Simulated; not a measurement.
# HP2Na, r2SCAN: a self-consistent calculation at fixed positions

Program: an electronic-structure code (development build), plane waves with its own PAW datasets. The cell is a known structure type with other elements put in, at an estimated volume. It was generated, and needn't be a real material.

## Input

Lengths are in Å, energies in eV and positions fractional. Keys for the starting density, mixing and convergence are left out.

```yaml
crystal:
  lattice:
    - [1.885343, 3.265507, 0.0]
    - [-1.885343, 3.265507, 0.0]
    - [0.0, -2.177001, 4.974754]
  atoms:
    - { symbol: H, position: [0.5, 0.5, 0.5] }
    - { symbol: P, position: [0.4176, 0.4176, 0.2528] }
    - { symbol: P, position: [0.5824, 0.5824, 0.7472] }
    - { symbol: Na, position: [0.0, 0.0, 0.0] }
kpoints:
  mp_grid: { grid: [6, 6, 4], shift: [0.5, 0.5, 0.0] }
magnetization:
  spin_polarized: false
scf:
  occupations: { method: fermi_dirac }
  lower_state_search: "off"
hamiltonian:
  pseudopotentials: { kind: paw }
  xc: r2scan
basis:
  ecutwfc: 500
```

## Result

- Free energy: -3017.0961 eV per cell, -754.2740 eV per atom (its zero depends on the PAW datasets)
- Energy extrapolated to zero smearing: -3017.0760 eV per cell
- Valence electrons: 20
- k-points at the start of the run: 45
- Spin: not polarised

Electrons near each atom are the smooth valence density's integral over a sphere (radii in Å: H 0.66, P 1.39, Na 1.40). The spheres may overlap, only waves up to 11 Å⁻¹ are summed, and the values aren't ionic charges.

| Atom | Electrons |
|---|---|
| H 1 | 1.16 |
| P 2 | 4.72 |
| P 3 | 4.72 |
| Na 4 | 8.84 |

Long-wave Fourier components of the smooth valence density, as its integral over the cell times exp(-iG·r), in electrons:

| h k l | d, Å | Re | Im |
|---|---|---|---|
| 0 0 1 | 4.975 | 6.84 | 0.00 |
| 1 0 0 | 3.190 | 2.79 | 0.00 |
| 0 1 0 | 3.190 | 2.79 | 0.00 |
| 1 1 -1 | 3.190 | 2.79 | 0.00 |
| 0 1 -1 | 2.992 | 9.01 | 0.00 |
| 1 0 -1 | 2.992 | 9.01 | 0.00 |
| 1 1 0 | 2.992 | 9.01 | 0.00 |
| 0 0 2 | 2.487 | 4.36 | 0.00 |
| 1 0 1 | 2.457 | 5.71 | 0.00 |
| 0 1 1 | 2.457 | 5.71 | 0.00 |
| 1 1 -2 | 2.457 | 5.71 | 0.00 |
| 0 1 -2 | 2.203 | 6.27 | 0.00 |
| 1 0 -2 | 2.203 | 6.27 | 0.00 |
| 1 1 1 | 2.203 | 6.27 | 0.00 |

This state isn't known to be the ground state.
